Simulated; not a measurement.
# Sc10K6, r2SCAN: a self-consistent calculation at fixed positions

Program: an electronic-structure code (development build), plane waves with its own PAW datasets. The cell is a known structure type with other elements put in, at an estimated volume. It was generated, and needn't be a real material.

## Input

Lengths are in Å, energies in eV and positions fractional. Keys for the starting density, mixing and convergence are left out.

```yaml
crystal:
  lattice:
    - [8.612854, 0.0, 0.0]
    - [-4.306427, 7.458954, 0.0]
    - [0.0, 0.0, 6.264079]
  atoms:
    - { symbol: Sc, position: [0.3333, 0.6667, 0.0] }
    - { symbol: Sc, position: [0.6666, 0.3333, 0.5] }
    - { symbol: Sc, position: [0.6667, 0.3333, 0.0] }
    - { symbol: Sc, position: [0.3334, 0.6667, 0.5] }
    - { symbol: K, position: [0.606, 0.0, 0.25] }
    - { symbol: K, position: [0.606, 0.606, 0.75] }
    - { symbol: K, position: [0.0, 0.606, 0.25] }
    - { symbol: K, position: [0.394, 0.0, 0.75] }
    - { symbol: K, position: [0.394, 0.394, 0.25] }
    - { symbol: K, position: [0.0, 0.394, 0.75] }
    - { symbol: Sc, position: [0.24, 0.0, 0.25] }
    - { symbol: Sc, position: [0.24, 0.24, 0.75] }
    - { symbol: Sc, position: [0.0, 0.24, 0.25] }
    - { symbol: Sc, position: [0.76, 0.0, 0.75] }
    - { symbol: Sc, position: [0.76, 0.76, 0.25] }
    - { symbol: Sc, position: [0.0, 0.76, 0.75] }
kpoints:
  mp_grid: { grid: [3, 3, 3], shift: [0.0, 0.0, 0.5] }
magnetization:
  spin_polarized: false
scf:
  occupations: { method: fermi_dirac, width: 0.1358 }
  lower_state_search: "off"
hamiltonian:
  pseudopotentials: { kind: paw }
  xc: r2scan
basis:
  ecutwfc: 500
```

## Result

- Free energy: -30640.7623 eV per cell, -1915.0476 eV per atom (its zero depends on the PAW datasets)
- Energy extrapolated to zero smearing: -30640.0059 eV per cell
- Valence electrons: 164
- k-points at the start of the run: 10
- Spin: not polarised

Electrons near each atom are the smooth valence density's integral over a sphere (radii in Å: Sc 1.40, K 1.40). The spheres may overlap, only waves up to 11 Å⁻¹ are summed, and the values aren't ionic charges.

| Atom | Electrons |
|---|---|
| Sc 1 | 9.51 |
| Sc 2 | 9.51 |
| Sc 3 | 9.51 |
| Sc 4 | 9.51 |
| K 5 | 8.12 |
| K 6 | 8.11 |
| K 7 | 8.11 |
| K 8 | 8.12 |
| K 9 | 8.11 |
| K 10 | 8.11 |
| Sc 11 | 9.37 |
| Sc 12 | 9.37 |
| Sc 13 | 9.37 |
| Sc 14 | 9.37 |
| Sc 15 | 9.37 |
| Sc 16 | 9.37 |

Long-wave Fourier components of the smooth valence density, as its integral over the cell times exp(-iG·r), in electrons:

| h k l | d, Å | Re | Im |
|---|---|---|---|
| 0 1 0 | 7.459 | -6.69 | 0.00 |
| 1 0 0 | 7.459 | -6.70 | 0.00 |
| 1 -1 0 | 7.459 | -6.70 | 0.00 |
| 1 1 0 | 4.306 | 1.16 | 0.00 |
| 1 -2 0 | 4.306 | 1.16 | 0.00 |
| 2 -1 0 | 4.306 | 1.16 | 0.00 |
| 0 2 0 | 3.729 | -12.2 | 0.00 |
| 2 0 0 | 3.729 | -12.1 | 0.00 |
| 2 -2 0 | 3.729 | -12.1 | 0.00 |
| 1 1 1 | 3.549 | -1.54 | 0.00 |
| 1 1 -1 | 3.549 | 1.54 | 0.00 |
| 1 -2 1 | 3.549 | -1.54 | 0.00 |
| 1 -2 -1 | 3.549 | 1.54 | 0.00 |
| 2 -1 1 | 3.549 | 1.54 | 0.00 |

This state isn't known to be the ground state.
